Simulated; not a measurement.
# SeCs2Br6, Hartree-Fock: a self-consistent calculation at fixed positions

Program: an electronic-structure code (development build), plane waves with its own PAW datasets. The cell is a known structure type with other elements put in, then strained and with its atoms displaced. It was generated, and needn't be a real material.

## Input

Lengths are in Å, energies in eV and positions fractional. Keys for the starting density, mixing and convergence are left out.

```yaml
crystal:
  lattice:
    - [0.0013, 5.330367, 5.404261]
    - [5.367528, -0.01539, 5.420951]
    - [5.321222, 5.300751, 0.030916]
  atoms:
    - { symbol: Se, position: [0.017963, 0.99412, 0.006633] }
    - { symbol: Cs, position: [0.257861, 0.255117, 0.259994] }
    - { symbol: Cs, position: [0.755432, 0.754126, 0.746942] }
    - { symbol: Br, position: [0.771229, 0.213279, 0.223192] }
    - { symbol: Br, position: [0.241819, 0.771637, 0.219032] }
    - { symbol: Br, position: [0.206324, 0.758543, 0.794419] }
    - { symbol: Br, position: [0.776415, 0.227523, 0.76585] }
    - { symbol: Br, position: [0.253904, 0.235864, 0.743932] }
    - { symbol: Br, position: [0.754889, 0.774055, 0.24922] }
kpoints:
  mp_grid: { grid: [2, 2, 2], shift: [0, 0, 0] }
magnetization:
  spin_polarized: false
scf:
  occupations: { method: cold, width: 0.1963 }
hamiltonian:
  pseudopotentials: { kind: paw }
  xc: hf
basis:
  ecutwfc: 420
```

## Result

The hybrid ran on the mesh above. Its free energy and density were then corrected to a 3×3×3 mesh, by adding the change that a PBE run showed between the two meshes.

- Free energy: -33110.2451 eV per cell, -3678.9161 eV per atom (its zero depends on the PAW datasets)
- Valence electrons: 76
- k-points at the start of the run: 8
- Spin: not polarised

Electrons near each atom are the smooth valence density's integral over a sphere (radii in Å: Se 1.40, Cs 1.40, Br 1.40). The spheres may overlap, only waves up to 11 Å⁻¹ are summed, and the values aren't ionic charges.

| Atom | Electrons |
|---|---|
| Se 1 | 14.88 |
| Cs 2 | 6.67 |
| Cs 3 | 6.67 |
| Br 4 | 6.23 |
| Br 5 | 6.20 |
| Br 6 | 6.22 |
| Br 7 | 6.18 |
| Br 8 | 6.12 |
| Br 9 | 6.12 |

Long-wave Fourier components of the smooth valence density, as its integral over the cell times exp(-iG·r), in electrons:

| h k l | d, Å | Re | Im |
|---|---|---|---|
| 0 1 0 | 6.213 | 18.6 | 0.53 |
| 1 1 1 | 6.189 | 19.4 | -1.35 |
| 1 0 0 | 6.188 | 17.5 | -1.35 |
| 0 0 1 | 6.142 | 17.5 | -0.44 |
| 1 1 0 | 5.397 | 12.0 | 1.57 |
| 0 1 1 | 5.343 | 12.7 | 0.65 |
| 1 0 1 | 5.323 | 12.3 | -1.14 |
| 1 2 1 | 3.814 | 13.1 | -3.01 |
| 2 1 1 | 3.795 | 12.2 | -1.48 |
| 1 -1 0 | 3.787 | 12.9 | -1.25 |
| 0 1 -1 | 3.785 | 12.6 | 2.79 |
| 1 0 -1 | 3.780 | 13.0 | -2.38 |
| 1 1 2 | 3.755 | 12.9 | -3.64 |
| 1 2 0 | 3.256 | 11.2 | -0.23 |

This state isn't known to be the ground state.
